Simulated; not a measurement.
# V2Mg2O8Li2, PBE: a self-consistent calculation at fixed positions

Program: an electronic-structure code (development build), plane waves with its own PAW datasets. The cell matches entry 4030193 of the Crystallography Open Database, at 0.999 times its volume per atom.

## Input

Lengths are in Å, energies in eV and positions fractional. Keys for the starting density, mixing and convergence are left out.

```yaml
crystal:
  lattice:
    - [2.813128, 4.304586, 0.0]
    - [2.813128, -4.304586, 0.0]
    - [0.0, 0.0, -6.235835]
  atoms:
    - { symbol: V, position: [0.851, 0.149, 0.75] }
    - { symbol: V, position: [0.149, 0.851, 0.25] }
    - { symbol: Mg, position: [0.5, 0.5, 0.0] }
    - { symbol: Mg, position: [0.5, 0.5, 0.5] }
    - { symbol: O, position: [0.7335, 0.7717, 0.75] }
    - { symbol: O, position: [0.2665, 0.2283, 0.25] }
    - { symbol: O, position: [0.7717, 0.7335, 0.25] }
    - { symbol: O, position: [0.2283, 0.2665, 0.75] }
    - { symbol: O, position: [0.2584, 0.7416, 0.4686] }
    - { symbol: O, position: [0.7416, 0.2584, 0.9686] }
    - { symbol: O, position: [0.7416, 0.2584, 0.5314] }
    - { symbol: O, position: [0.2584, 0.7416, 0.0314] }
    - { symbol: Li, position: [0.1641, 0.8359, 0.75] }
    - { symbol: Li, position: [0.8359, 0.1641, 0.25] }
kpoints:
  mp_grid: { grid: [4, 4, 3], shift: [0.0, 0.0, 0.0] }
magnetization:
  spin_polarized: false
scf:
  occupations: { method: fermi_dirac }
  lower_state_search: "off"
hamiltonian:
  pseudopotentials: { kind: paw }
  xc: pbe
basis:
  ecutwfc: 420
```

## Result

- Free energy: -14636.7934 eV per cell, -1045.4852 eV per atom (its zero depends on the PAW datasets)
- Energy extrapolated to zero smearing: -14636.7934 eV per cell
- Valence electrons: 100
- k-points at the start of the run: 14
- Spin: not polarised

Electrons near each atom are the smooth valence density's integral over a sphere (radii in Å: V 1.40, Mg 1.40, O 0.95, Li 1.40). The spheres may overlap, only waves up to 11 Å⁻¹ are summed, and the values aren't ionic charges.

| Atom | Electrons |
|---|---|
| V 1 | 14.81 |
| V 2 | 14.81 |
| Mg 3 | 9.49 |
| Mg 4 | 9.49 |
| O 5 | 5.74 |
| O 6 | 5.74 |
| O 7 | 5.74 |
| O 8 | 5.74 |
| O 9 | 5.78 |
| O 10 | 5.78 |
| O 11 | 5.78 |
| O 12 | 5.78 |
| Li 13 | 3.41 |
| Li 14 | 3.41 |

Long-wave Fourier components of the smooth valence density, as its integral over the cell times exp(-iG·r), in electrons:

| h k l | d, Å | Re | Im |
|---|---|---|---|
| 0 1 0 | 4.710 | -2.77 | 0.00 |
| 1 0 0 | 4.710 | -2.77 | 0.00 |
| 1 -1 0 | 4.305 | 7.78 | 0.00 |
| 0 1 1 | 3.758 | 15.5 | 0.00 |
| 0 1 -1 | 3.758 | -15.5 | 0.00 |
| 1 0 1 | 3.758 | -15.5 | 0.00 |
| 1 0 -1 | 3.758 | 15.5 | 0.00 |
| 1 -1 1 | 3.542 | -18.0 | 0.00 |
| 1 -1 -1 | 3.542 | 18.0 | 0.00 |
| 0 0 2 | 3.118 | -7.56 | 0.00 |
| 1 1 0 | 2.813 | 32.9 | 0.00 |
| 0 1 2 | 2.600 | -24.9 | 0.00 |
| 0 1 -2 | 2.600 | -24.9 | 0.00 |
| 1 0 2 | 2.600 | -24.9 | 0.00 |

This state isn't known to be the ground state.
